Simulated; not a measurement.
# Cu2As2, r2SCAN: a self-consistent calculation at fixed positions

Program: an electronic-structure code (development build), plane waves with its own PAW datasets. The cell is a known structure type with other elements put in, at an estimated volume. It was generated, and needn't be a real material.

## Input

Lengths are in Å, energies in eV and positions fractional. Keys for the starting density, mixing and convergence are left out.

```yaml
crystal:
  lattice:
    - [0.0, 3.8345204, 0.0]
    - [3.8345204, 0.0, 0.0]
    - [1.9172602, 1.9172602, -4.67090913]
  atoms:
    - { symbol: Cu, position: [0.116, 0.116, 0.768] }
    - { symbol: Cu, position: [0.884, 0.884, 0.232] }
    - { symbol: As, position: [0.347, 0.347, 0.306] }
    - { symbol: As, position: [0.653, 0.653, 0.694] }
kpoints:
  mp_grid: { grid: [5, 5, 4], shift: [0.5, 0.5, 0.5] }
magnetization:
  spin_polarized: false
scf:
  occupations: { method: fermi_dirac }
  lower_state_search: "off"
hamiltonian:
  pseudopotentials: { kind: paw }
  xc: r2scan
basis:
  ecutwfc: 500
```

## Result

- Free energy: -22989.1639 eV per cell, -5747.2910 eV per atom (its zero depends on the PAW datasets)
- Energy extrapolated to zero smearing: -22989.1238 eV per cell
- Valence electrons: 68
- k-points at the start of the run: 30
- Spin: not polarised

Electrons near each atom are the smooth valence density's integral over a sphere (radii in Å: Cu 1.40, As 1.40). The spheres may overlap, only waves up to 11 Å⁻¹ are summed, and the values aren't ionic charges.

| Atom | Electrons |
|---|---|
| Cu 1 | 18.83 |
| Cu 2 | 18.83 |
| As 3 | 14.06 |
| As 4 | 14.06 |

Long-wave Fourier components of the smooth valence density, as its integral over the cell times exp(-iG·r), in electrons:

| h k l | d, Å | Re | Im |
|---|---|---|---|
| 0 0 1 | 4.671 | -4.77 | 0.00 |
| 0 1 0 | 3.547 | 10.5 | 0.00 |
| 0 1 1 | 3.547 | 10.5 | 0.00 |
| 1 0 0 | 3.547 | 10.5 | 0.00 |
| 1 0 1 | 3.547 | 10.5 | 0.00 |
| 1 1 1 | 2.711 | 46.4 | 0.00 |
| 1 -1 0 | 2.711 | 46.4 | 0.00 |
| 0 1 2 | 2.417 | 1.37 | 0.00 |
| 0 1 -1 | 2.417 | 1.38 | 0.00 |
| 1 0 2 | 2.417 | 1.37 | 0.00 |
| 1 0 -1 | 2.417 | 1.38 | 0.00 |
| 1 1 0 | 2.345 | -2.93 | 0.00 |
| 1 1 2 | 2.345 | -2.92 | 0.00 |
| 1 -1 1 | 2.345 | -2.93 | 0.00 |

This state isn't known to be the ground state.
